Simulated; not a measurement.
# F6AgGe, r2SCAN: a self-consistent calculation at fixed positions

Program: an electronic-structure code (development build), plane waves with its own PAW datasets. The cell is a known structure type with other elements put in, at an estimated volume. It was generated, and needn't be a real material.

## Input

Lengths are in Å, energies in eV and positions fractional. Keys for the starting density, mixing and convergence are left out.

```yaml
crystal:
  lattice:
    - [5.085365, 0.0, 0.0]
    - [-2.471396, 4.49916, 0.0]
    - [0.067241, -2.683155, 4.804771]
  atoms:
    - { symbol: F, position: [0.2508, 0.8537, 0.7367] }
    - { symbol: F, position: [0.7492, 0.1463, 0.2633] }
    - { symbol: F, position: [0.5758, 0.4399, 0.7232] }
    - { symbol: F, position: [0.4242, 0.5601, 0.2768] }
    - { symbol: F, position: [0.8644, 0.1243, 0.7376] }
    - { symbol: F, position: [0.1356, 0.8757, 0.2624] }
    - { symbol: Ag, position: [0.0, 0.0, 0.0] }
    - { symbol: Ge, position: [0.5, 0.0, 0.5] }
kpoints:
  mp_grid: { grid: [4, 5, 4], shift: [0.0, 0.5, 0.0] }
magnetization:
  spin_polarized: false
scf:
  occupations: { method: fermi_dirac }
  lower_state_search: "off"
hamiltonian:
  pseudopotentials: { kind: paw }
  xc: r2scan
basis:
  ecutwfc: 500
```

## Result

- Free energy: -16764.0388 eV per cell, -2095.5048 eV per atom (its zero depends on the PAW datasets)
- Energy extrapolated to zero smearing: -16763.9788 eV per cell
- Valence electrons: 75
- k-points at the start of the run: 42
- Spin: not polarised

Electrons near each atom are the smooth valence density's integral over a sphere (radii in Å: F 0.96, Ag 1.40, Ge 1.40). The spheres may overlap, only waves up to 11 Å⁻¹ are summed, and the values aren't ionic charges.

| Atom | Electrons |
|---|---|
| F 1 | 6.72 |
| F 2 | 6.72 |
| F 3 | 6.71 |
| F 4 | 6.71 |
| F 5 | 6.72 |
| F 6 | 6.72 |
| Ag 7 | 18.05 |
| Ge 8 | 13.69 |

Long-wave Fourier components of the smooth valence density, as its integral over the cell times exp(-iG·r), in electrons:

| h k l | d, Å | Re | Im |
|---|---|---|---|
| 0 0 1 | 4.805 | 0.12 | 0.00 |
| 1 0 0 | 4.317 | 1.17 | 0.00 |
| 1 -1 0 | 4.220 | 1.66 | 0.00 |
| 0 1 -1 | 4.209 | 1.32 | 0.00 |
| 0 1 0 | 3.928 | 29.6 | 0.00 |
| 1 -1 1 | 3.733 | 28.2 | 0.00 |
| 1 0 -1 | 3.701 | 28.0 | 0.00 |
| 1 0 1 | 2.876 | 20.1 | 0.00 |
| 1 -1 -1 | 2.804 | 16.8 | 0.00 |
| 0 1 -2 | 2.724 | 17.3 | 0.00 |
| 1 1 -1 | 2.595 | 10.4 | 0.00 |
| 1 -2 1 | 2.563 | 3.17 | 0.00 |
| 2 -1 0 | 2.542 | 3.61 | 0.00 |
| 0 1 1 | 2.502 | 5.54 | 0.00 |

This state isn't known to be the ground state.
